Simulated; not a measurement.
# Mo4S8Ga, a composed functional: a self-consistent calculation at fixed positions

Program: an electronic-structure code (development build), plane waves with its own PAW datasets. The cell is a known structure type with other elements put in, at an estimated volume. It was generated, and needn't be a real material.

## Input

Lengths are in Å, energies in eV and positions fractional. Keys for the starting density, mixing and convergence are left out.

```yaml
crystal:
  lattice:
    - [0.0, 4.833604, 4.833604]
    - [4.833604, 0.0, 4.833604]
    - [4.833604, 4.833604, 0.0]
  atoms:
    - { symbol: Mo, position: [0.3995, 0.3995, 0.3995] }
    - { symbol: Mo, position: [0.8015, 0.3995, 0.3995] }
    - { symbol: Mo, position: [0.3995, 0.3995, 0.8015] }
    - { symbol: Mo, position: [0.3995, 0.8015, 0.3995] }
    - { symbol: S, position: [0.6361, 0.6361, 0.6361] }
    - { symbol: S, position: [0.0917, 0.6361, 0.6361] }
    - { symbol: S, position: [0.6361, 0.6361, 0.0917] }
    - { symbol: S, position: [0.6361, 0.0917, 0.6361] }
    - { symbol: S, position: [0.1365, 0.1365, 0.1365] }
    - { symbol: S, position: [0.5905, 0.1365, 0.1365] }
    - { symbol: S, position: [0.1365, 0.1365, 0.5905] }
    - { symbol: S, position: [0.1365, 0.5905, 0.1365] }
    - { symbol: Ga, position: [0.0, 0.0, 0.0] }
kpoints:
  mp_grid: { grid: [3, 3, 3], shift: [0.0, 0.0, 0.0] }
magnetization:
  spin_polarized: false
scf:
  occupations: { method: cold, width: 0.2252 }
  lower_state_search: "off"
hamiltonian:
  pseudopotentials: { kind: paw }
  xc: { exchange: rpbe, correlation: pbe }
total_charge: -1
basis:
  ecutwfc: 420
```

## Result

- Free energy: -30882.9601 eV per cell, -2375.6123 eV per atom (its zero depends on the PAW datasets)
- Energy extrapolated to zero smearing: -30882.9601 eV per cell
- Valence electrons: 118
- k-points at the start of the run: 4
- Spin: not polarised

Electrons near each atom are the smooth valence density's integral over a sphere (radii in Å: Mo 1.40, S 1.32, Ga 1.40). The spheres may overlap, only waves up to 11 Å⁻¹ are summed, and the values aren't ionic charges.

| Atom | Electrons |
|---|---|
| Mo 1 | 13.08 |
| Mo 2 | 13.08 |
| Mo 3 | 13.08 |
| Mo 4 | 13.08 |
| S 5 | 5.66 |
| S 6 | 5.66 |
| S 7 | 5.66 |
| S 8 | 5.66 |
| S 9 | 5.51 |
| S 10 | 5.51 |
| S 11 | 5.51 |
| S 12 | 5.51 |
| Ga 13 | 12.37 |

Long-wave Fourier components of the smooth valence density, as its integral over the cell times exp(-iG·r), in electrons:

| h k l | d, Å | Re | Im |
|---|---|---|---|
| 0 0 1 | 5.581 | -13.1 | -9.50 |
| 0 1 0 | 5.581 | -13.1 | -9.50 |
| 1 0 0 | 5.581 | -13.1 | -9.50 |
| 1 1 1 | 5.581 | -13.1 | 9.50 |
| 0 1 1 | 4.834 | 19.3 | 0.00 |
| 1 0 1 | 4.834 | 19.3 | 0.00 |
| 1 1 0 | 4.834 | 19.3 | 0.00 |
| 0 1 -1 | 3.418 | 13.4 | 0.00 |
| 1 0 -1 | 3.418 | 13.4 | 0.00 |
| 1 1 2 | 3.418 | 13.4 | 0.00 |
| 1 2 1 | 3.418 | 13.4 | 0.00 |
| 1 -1 0 | 3.418 | 13.4 | 0.00 |
| 2 1 1 | 3.418 | 13.4 | 0.00 |
| 1 1 -1 | 2.915 | 15.0 | 9.93 |

This state isn't known to be the ground state.
